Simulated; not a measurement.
# Bi4IO4LuSb4Nd2, a composed functional: a self-consistent calculation at fixed positions

Program: an electronic-structure code (development build), plane waves with its own PAW datasets. The cell is a stack of two films. It was generated, and needn't be a real material.

## Input

Lengths are in Å, energies in eV and positions fractional. Keys for the starting density, mixing and convergence are left out.

```yaml
crystal:
  lattice:
    - [4.068326, 0.048179, 0.040449]
    - [0.116051, 9.907284, -0.005569]
    - [0.08532, -0.004877, 8.708778]
  atoms:
    - { symbol: Bi, position: [0.186039, 0.11266, 0.097158] }
    - { symbol: Bi, position: [0.168615, 0.631491, 0.095125] }
    - { symbol: I, position: [0.683931, 0.864425, 0.275284] }
    - { symbol: O, position: [0.665764, 0.238971, 0.099754] }
    - { symbol: O, position: [0.193105, 0.234532, 0.278727] }
    - { symbol: O, position: [0.687403, 0.515505, 0.0927] }
    - { symbol: O, position: [0.180592, 0.512533, 0.288158] }
    - { symbol: Lu, position: [0.668059, 0.379048, 0.283008] }
    - { symbol: Sb, position: [0.360357, 0.85461, 0.839685] }
    - { symbol: Sb, position: [0.835762, 0.542878, 0.548456] }
    - { symbol: Bi, position: [0.341341, 0.199359, 0.555559] }
    - { symbol: Bi, position: [0.862022, 0.200926, 0.854815] }
    - { symbol: Nd, position: [0.353556, 0.444679, 0.841913] }
    - { symbol: Nd, position: [0.852208, 0.952237, 0.559297] }
    - { symbol: Sb, position: [0.329668, 0.694454, 0.554604] }
    - { symbol: Sb, position: [0.845645, 0.702484, 0.860257] }
kpoints:
  mp_grid: { grid: [5, 2, 2], shift: [0.0, 0.5, 0.5] }
magnetization:
  spin_polarized: false
scf:
  occupations: { method: methfessel_paxton, width: 0.2696 }
hamiltonian:
  pseudopotentials: { kind: paw }
  xc: { exchange: r2scan, correlation: pbesol }
basis:
  ecutwfc: 500
```

## Result

- Free energy: -115013.2594 eV per cell, -7188.3287 eV per atom (its zero depends on the PAW datasets)
- Energy extrapolated to zero smearing: -115013.2080 eV per cell
- Valence electrons: 214
- k-points at the start of the run: 10
- Spin: not polarised

Electrons near each atom are the smooth valence density's integral over a sphere (radii in Å: Bi 1.40, I 1.40, O 0.95, Lu 1.40, Sb 1.40, Nd 1.40). The spheres may overlap, only waves up to 11 Å⁻¹ are summed, and the values aren't ionic charges.

| Atom | Electrons |
|---|---|
| Bi 1 | 12.96 |
| Bi 2 | 13.09 |
| I 3 | 15.24 |
| O 4 | 5.74 |
| O 5 | 5.74 |
| O 6 | 5.72 |
| O 7 | 5.73 |
| Lu 8 | 22.99 |
| Sb 9 | 13.42 |
| Sb 10 | 13.41 |
| Bi 11 | 12.92 |
| Bi 12 | 13.08 |
| Nd 13 | 11.61 |
| Nd 14 | 11.66 |
| Sb 15 | 13.45 |
| Sb 16 | 13.63 |

Long-wave Fourier components of the smooth valence density, as its integral over the cell times exp(-iG·r), in electrons:

| h k l | d, Å | Re | Im |
|---|---|---|---|
| 0 1 0 | 9.905 | -21.5 | 0.65 |
| 0 0 1 | 8.707 | 2.90 | -10.4 |
| 0 1 -1 | 6.545 | 19.3 | -14.9 |
| 0 1 1 | 6.535 | -19.5 | 7.96 |
| 0 2 0 | 4.953 | -14.2 | -1.86 |
| 0 0 2 | 4.354 | -9.68 | 0.20 |
| 0 2 -1 | 4.308 | -26.4 | 0.32 |
| 0 2 1 | 4.302 | 9.23 | -20.1 |
| 1 0 0 | 4.067 | -5.88 | 9.84 |
| 0 1 -2 | 3.988 | 6.80 | 13.0 |
| 0 1 2 | 3.984 | 3.47 | 6.98 |
| 1 1 0 | 3.794 | 6.41 | -2.98 |
| 1 -1 0 | 3.731 | 0.73 | -10.9 |
| 1 0 1 | 3.713 | 20.4 | 1.32 |

This state isn't known to be the ground state.
